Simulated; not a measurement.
# Rb, PBE: a self-consistent calculation at fixed positions

Program: an electronic-structure code (development build), plane waves with its own PAW datasets. The system is an isolated atom, molecule or cluster in a periodic box.

## Input

Lengths are in Å, energies in eV and positions fractional. Keys for the starting density, mixing and convergence are left out.

```yaml
crystal:
  lattice:
    - [9.665755, 0.0, 0.0]
    - [0.0, 9.665755, 0.0]
    - [0.0, 0.0, 9.665755]
  atoms:
    - { symbol: Rb, position: [0.5, 0.5, 0.5], spin: 1.0 }
kpoints:
  mp_grid: { grid: [1, 1, 1], shift: [0.0, 0.0, 0.0] }
magnetization:
  spin_polarized: true
scf:
  occupations: { method: fermi_dirac }
hamiltonian:
  pseudopotentials: { kind: paw }
  xc: pbe
basis:
  ecutwfc: 420
```

## Result

- Free energy: -3266.7196 eV per cell, -3266.7196 eV per atom (its zero depends on the PAW datasets)
- Energy extrapolated to zero smearing: -3266.6572 eV per cell
- Valence electrons: 9
- k-points at the start of the run: 1
- Spin: collinear
- Total spin moment of the cell: about 0.4 μB

Electrons near each atom are the smooth valence density's integral over a sphere (radii in Å: Rb 1.40). The spheres may overlap, only waves up to 11 Å⁻¹ are summed, and the values aren't ionic charges. The spin moments are the program's own, from other spheres that don't overlap.

| Atom | Electrons | Spin moment, μB |
|---|---|---|
| Rb 1 | 7.42 | 0.32 |

Long-wave Fourier components of the smooth valence density, as its integral over the cell times exp(-iG·r), in electrons:

| h k l | d, Å | Re | Im |
|---|---|---|---|
| 0 0 1 | 9.666 | -7.99 | 0.00 |
| 0 1 0 | 9.666 | -7.99 | 0.00 |
| 1 0 0 | 9.666 | -7.99 | 0.00 |
| 0 1 1 | 6.835 | 7.29 | 0.00 |
| 0 1 -1 | 6.835 | 7.29 | 0.00 |
| 1 0 1 | 6.835 | 7.29 | 0.00 |
| 1 0 -1 | 6.835 | 7.29 | 0.00 |
| 1 1 0 | 6.835 | 7.29 | 0.00 |
| 1 -1 0 | 6.835 | 7.29 | 0.00 |
| 1 1 1 | 5.580 | -6.73 | 0.00 |
| 1 1 -1 | 5.580 | -6.73 | 0.00 |
| 1 -1 1 | 5.580 | -6.73 | 0.00 |
| 1 -1 -1 | 5.580 | -6.73 | 0.00 |
| 0 0 2 | 4.833 | 6.29 | 0.00 |

This state isn't known to be the ground state.
